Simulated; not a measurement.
# Rb2Al2F8, LDA: a self-consistent calculation at fixed positions

Program: an electronic-structure code (development build), plane waves with its own PAW datasets. The cell is a slab in vacuum. It was generated, and needn't be a real material.

## Input

Lengths are in Å, energies in eV and positions fractional. Keys for the starting density, mixing and convergence are left out.

```yaml
crystal:
  lattice:
    - [5.029304, 0.0, 0.0]
    - [-0.276741, 4.908313, 0.0]
    - [0.0, 0.0, 21.92790768]
  atoms:
    - { symbol: Rb, position: [0.026213, 0.488742, 0.39465414] }
    - { symbol: Rb, position: [0.490733, 0.993493, 0.38763388] }
    - { symbol: Al, position: [0.976401, 0.947476, 0.53007917] }
    - { symbol: Al, position: [0.497809, 0.456157, 0.52822874] }
    - { symbol: F, position: [0.225922, 0.672904, 0.53223857] }
    - { symbol: F, position: [0.265687, 0.186395, 0.53386134] }
    - { symbol: F, position: [0.752728, 0.222403, 0.53328202] }
    - { symbol: F, position: [0.715512, 0.734136, 0.52589046] }
    - { symbol: F, position: [0.024659, 0.947084, 0.6072234] }
    - { symbol: F, position: [0.516969, 0.463152, 0.45495205] }
    - { symbol: F, position: [0.005909, 0.974822, 0.45286786] }
    - { symbol: F, position: [0.502296, 0.459003, 0.61236612] }
kpoints:
  mp_grid: { grid: [4, 4, 1], shift: [0.5, 0.0, 0.0] }
magnetization:
  spin_polarized: false
scf:
  occupations: { method: fermi_dirac, width: 0.0311 }
  lower_state_search: "off"
hamiltonian:
  pseudopotentials: { kind: paw }
  xc: lda
efield:
  axis: 3
  dipole_correction: true
basis:
  ecutwfc: 420
```

## Result

- Free energy: -13727.5572 eV per cell, -1143.9631 eV per atom (its zero depends on the PAW datasets)
- Energy extrapolated to zero smearing: -13727.5270 eV per cell
- Valence electrons: 80
- k-points at the start of the run: 8
- Spin: not polarised

Electrons near each atom are the smooth valence density's integral over a sphere (radii in Å: Rb 1.40, Al 1.40, F 0.96). The spheres may overlap, only waves up to 11 Å⁻¹ are summed, and the values aren't ionic charges.

| Atom | Electrons |
|---|---|
| Rb 1 | 7.45 |
| Rb 2 | 7.45 |
| Al 3 | 5.85 |
| Al 4 | 6.27 |
| F 5 | 6.78 |
| F 6 | 6.83 |
| F 7 | 6.81 |
| F 8 | 6.89 |
| F 9 | 6.65 |
| F 10 | 6.81 |
| F 11 | 6.77 |
| F 12 | 6.57 |

Long-wave Fourier components of the smooth valence density, as its integral over the cell times exp(-iG·r), in electrons:

| h k l | d, Å | Re | Im |
|---|---|---|---|
| 0 0 1 | 21.928 | -70.7 | 0.55 |
| 0 0 2 | 10.964 | 47.7 | -2.48 |
| 0 0 3 | 7.309 | -21.3 | 5.43 |
| 0 0 4 | 5.482 | 1.67 | -8.02 |
| 1 0 0 | 5.021 | -1.04 | -1.81 |
| 0 1 0 | 4.908 | -0.08 | -0.31 |
| 1 0 1 | 4.895 | 0.78 | 1.10 |
| 1 0 -1 | 4.895 | 0.67 | 1.41 |
| 0 1 1 | 4.790 | 0.03 | -0.21 |
| 0 1 -1 | 4.790 | 0.24 | 0.74 |
| 1 0 2 | 4.565 | -0.34 | 0.49 |
| 1 0 -2 | 4.565 | 0.17 | -0.23 |
| 0 1 2 | 4.480 | -0.14 | 0.23 |
| 0 1 -2 | 4.480 | -0.39 | -0.49 |

This state isn't known to be the ground state.
